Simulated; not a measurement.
# S7P2Hg2, a composed functional: a self-consistent calculation at fixed positions

Program: an electronic-structure code (development build), plane waves with its own PAW datasets. The cell is a slab in vacuum. It was generated, and needn't be a real material.

## Input

Lengths are in Å, energies in eV and positions fractional. Keys for the starting density, mixing and convergence are left out.

```yaml
crystal:
  lattice:
    - [5.837189, 0.0, 0.0]
    - [-2.650993, 10.791836, 0.0]
    - [0.0, 0.0, 20.30759494]
  atoms:
    - { symbol: S, position: [0.100738, 0.460958, 0.58143739] }
    - { symbol: S, position: [0.911971, 0.07639, 0.50462109] }
    - { symbol: S, position: [0.784762, 0.55276, 0.49227116] }
    - { symbol: S, position: [0.193218, 0.334174, 0.41856261] }
    - { symbol: P, position: [0.963831, 0.694942, 0.42522568] }
    - { symbol: P, position: [0.174761, 0.197687, 0.48544188] }
    - { symbol: Hg, position: [0.433298, 0.59482, 0.52757429] }
    - { symbol: Hg, position: [0.060374, 0.921046, 0.58040124] }
    - { symbol: S, position: [0.289243, 0.774683, 0.47017427] }
    - { symbol: S, position: [0.401001, 0.078008, 0.41973091] }
    - { symbol: S, position: [0.465374, 0.276084, 0.55387434] }
kpoints:
  mp_grid: { grid: [3, 2, 1], shift: [0.5, 0.5, 0.0] }
magnetization:
  spin_polarized: false
scf:
  occupations: { method: fermi_dirac, width: 0.0248 }
  lower_state_search: "off"
hamiltonian:
  pseudopotentials: { kind: paw }
  xc: { exchange: r2scan, correlation: pbesol }
efield:
  axis: 3
  dipole_correction: true
basis:
  ecutwfc: 500
```

## Result

- Free energy: -35559.9278 eV per cell, -3232.7207 eV per atom (its zero depends on the PAW datasets)
- Energy extrapolated to zero smearing: -35559.9151 eV per cell
- Valence electrons: 92
- k-points at the start of the run: 3
- Spin: not polarised

Electrons near each atom are the smooth valence density's integral over a sphere (radii in Å: S 1.32, P 1.39, Hg 1.40). The spheres may overlap, only waves up to 11 Å⁻¹ are summed, and the values aren't ionic charges.

| Atom | Electrons |
|---|---|
| S 1 | 5.00 |
| S 2 | 5.64 |
| S 3 | 5.34 |
| S 4 | 5.29 |
| P 5 | 4.43 |
| P 6 | 5.43 |
| Hg 7 | 18.64 |
| Hg 8 | 18.47 |
| S 9 | 5.28 |
| S 10 | 4.93 |
| S 11 | 5.09 |

Long-wave Fourier components of the smooth valence density, as its integral over the cell times exp(-iG·r), in electrons:

| h k l | d, Å | Re | Im |
|---|---|---|---|
| 0 0 1 | 20.308 | -84.5 | 8.18 |
| 0 1 0 | 10.792 | -2.77 | 9.91 |
| 0 0 2 | 10.154 | 64.5 | -14.6 |
| 0 1 1 | 9.530 | -0.75 | -7.41 |
| 0 1 -1 | 9.530 | 8.58 | -11.6 |
| 0 1 2 | 7.395 | 0.98 | 5.20 |
| 0 1 -2 | 7.395 | -14.8 | 11.6 |
| 0 0 3 | 6.769 | -38.7 | 18.1 |
| 0 1 3 | 5.734 | 1.79 | -4.12 |
| 0 1 -3 | 5.734 | 19.6 | -9.21 |
| 1 0 0 | 5.669 | 6.42 | -24.4 |
| 1 -1 0 | 5.598 | 20.9 | -3.33 |
| 1 0 1 | 5.460 | -2.23 | 26.8 |
| 1 0 -1 | 5.460 | -6.17 | 16.8 |

This state isn't known to be the ground state.
